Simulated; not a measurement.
# Au2, r2SCAN: a self-consistent calculation at fixed positions

Program: an electronic-structure code (development build), plane waves with its own PAW datasets. The system is an isolated atom, molecule or cluster in a periodic box.

## Input

Lengths are in Å, energies in eV and positions fractional. Keys for the starting density, mixing and convergence are left out.

```yaml
crystal:
  lattice:
    - [13.035685, 0.0, 0.0]
    - [0.0, 11.121293, 0.0]
    - [0.0, 0.0, 10.701808]
  atoms:
    - { symbol: Au, position: [0.800108, 0.234545, 0.71123] }
    - { symbol: Au, position: [0.932716, 0.398504, 0.532518] }
kpoints:
  mp_grid: { grid: [1, 1, 1], shift: [0.0, 0.0, 0.0] }
magnetization:
  spin_polarized: false
scf:
  occupations: { method: fermi_dirac }
  lower_state_search: "off"
hamiltonian:
  pseudopotentials: { kind: paw }
  xc: r2scan
basis:
  ecutwfc: 500
```

## Result

- Free energy: -26321.4416 eV per cell, -13160.7208 eV per atom (its zero depends on the PAW datasets)
- Energy extrapolated to zero smearing: -26321.4406 eV per cell
- Valence electrons: 38
- k-points at the start of the run: 1
- Spin: not polarised

Electrons near each atom are the smooth valence density's integral over a sphere (radii in Å: Au 1.40). The spheres may overlap, only waves up to 11 Å⁻¹ are summed, and the values aren't ionic charges.

| Atom | Electrons |
|---|---|
| Au 1 | 17.57 |
| Au 2 | 17.57 |

Long-wave Fourier components of the smooth valence density, as its integral over the cell times exp(-iG·r), in electrons:

| h k l | d, Å | Re | Im |
|---|---|---|---|
| 1 0 0 | 13.036 | 22.6 | 25.2 |
| 0 1 0 | 11.121 | -12.9 | -29.1 |
| 0 0 1 | 10.702 | -22.3 | 21.4 |
| 1 1 0 | 8.461 | 8.74 | -19.5 |
| 1 -1 0 | 8.461 | -33.6 | 10.9 |
| 1 0 1 | 8.271 | -34.9 | -2.58 |
| 1 0 -1 | 8.271 | 0.69 | -20.0 |
| 0 1 1 | 7.711 | 32.4 | 13.2 |
| 0 1 -1 | 7.711 | -5.74 | 15.8 |
| 1 1 1 | 6.637 | 10.7 | 30.0 |
| 1 1 -1 | 6.637 | -2.71 | 1.10 |
| 1 -1 1 | 6.637 | 12.8 | -23.8 |
| 1 -1 -1 | 6.637 | 27.5 | 13.4 |
| 2 0 0 | 6.518 | -2.48 | 22.8 |

This state isn't known to be the ground state.
